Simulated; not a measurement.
# KAs2Tl2, r2SCAN: a self-consistent calculation at fixed positions

Program: an electronic-structure code (development build), plane waves with its own PAW datasets. The cell is a known structure type with other elements put in, then strained and with its atoms displaced. It was generated, and needn't be a real material.

## Input

Lengths are in Å, energies in eV and positions fractional. Keys for the starting density, mixing and convergence are left out.

```yaml
crystal:
  lattice:
    - [-0.078291, 4.506271, 0.026343]
    - [4.490779, -0.078291, 0.00177]
    - [2.203334, 2.170694, -7.103764]
  atoms:
    - { symbol: K, position: [0.952703, 0.997491, 0.013714] }
    - { symbol: As, position: [0.373734, 0.286827, 0.292922] }
    - { symbol: As, position: [0.679234, 0.623298, 0.677882] }
    - { symbol: Tl, position: [0.738424, 0.26745, 0.505373] }
    - { symbol: Tl, position: [0.226357, 0.774381, 0.496384] }
kpoints:
  mp_grid: { grid: [4, 4, 3], shift: [0.5, 0.5, 0.0] }
magnetization:
  spin_polarized: false
scf:
  occupations: { method: fermi_dirac, width: 0.0163 }
  lower_state_search: "off"
hamiltonian:
  pseudopotentials: { kind: paw }
  xc: r2scan
basis:
  ecutwfc: 500
```

## Result

- Free energy: -34187.0328 eV per cell, -6837.4066 eV per atom (its zero depends on the PAW datasets)
- Energy extrapolated to zero smearing: -34187.0309 eV per cell
- Valence electrons: 65
- k-points at the start of the run: 24
- Spin: not polarised

Electrons near each atom are the smooth valence density's integral over a sphere (radii in Å: K 1.40, As 1.40, Tl 1.40). The spheres may overlap, only waves up to 11 Å⁻¹ are summed, and the values aren't ionic charges.

| Atom | Electrons |
|---|---|
| K 1 | 7.79 |
| As 2 | 14.27 |
| As 3 | 14.41 |
| Tl 4 | 11.61 |
| Tl 5 | 11.65 |

Long-wave Fourier components of the smooth valence density, as its integral over the cell times exp(-iG·r), in electrons:

| h k l | d, Å | Re | Im |
|---|---|---|---|
| 0 0 1 | 7.117 | -24.8 | -1.47 |
| 1 0 0 | 4.309 | -7.06 | 4.33 |
| 0 1 0 | 4.282 | -4.79 | -3.36 |
| 0 1 1 | 4.280 | -8.11 | -6.24 |
| 1 0 1 | 4.279 | -8.72 | 2.27 |
| 0 0 2 | 3.559 | 5.37 | -4.22 |
| 1 0 -1 | 3.286 | 24.9 | -3.27 |
| 0 1 -1 | 3.263 | 25.3 | 4.64 |
| 0 1 2 | 3.259 | 22.8 | 8.24 |
| 1 0 2 | 3.247 | 27.4 | 1.15 |
| 1 -1 0 | 3.236 | 9.69 | -11.2 |
| 1 1 1 | 3.126 | 10.9 | 5.80 |
| 1 -1 -1 | 2.955 | 13.4 | 7.71 |
| 1 -1 1 | 2.937 | 9.74 | 7.12 |

This state isn't known to be the ground state.
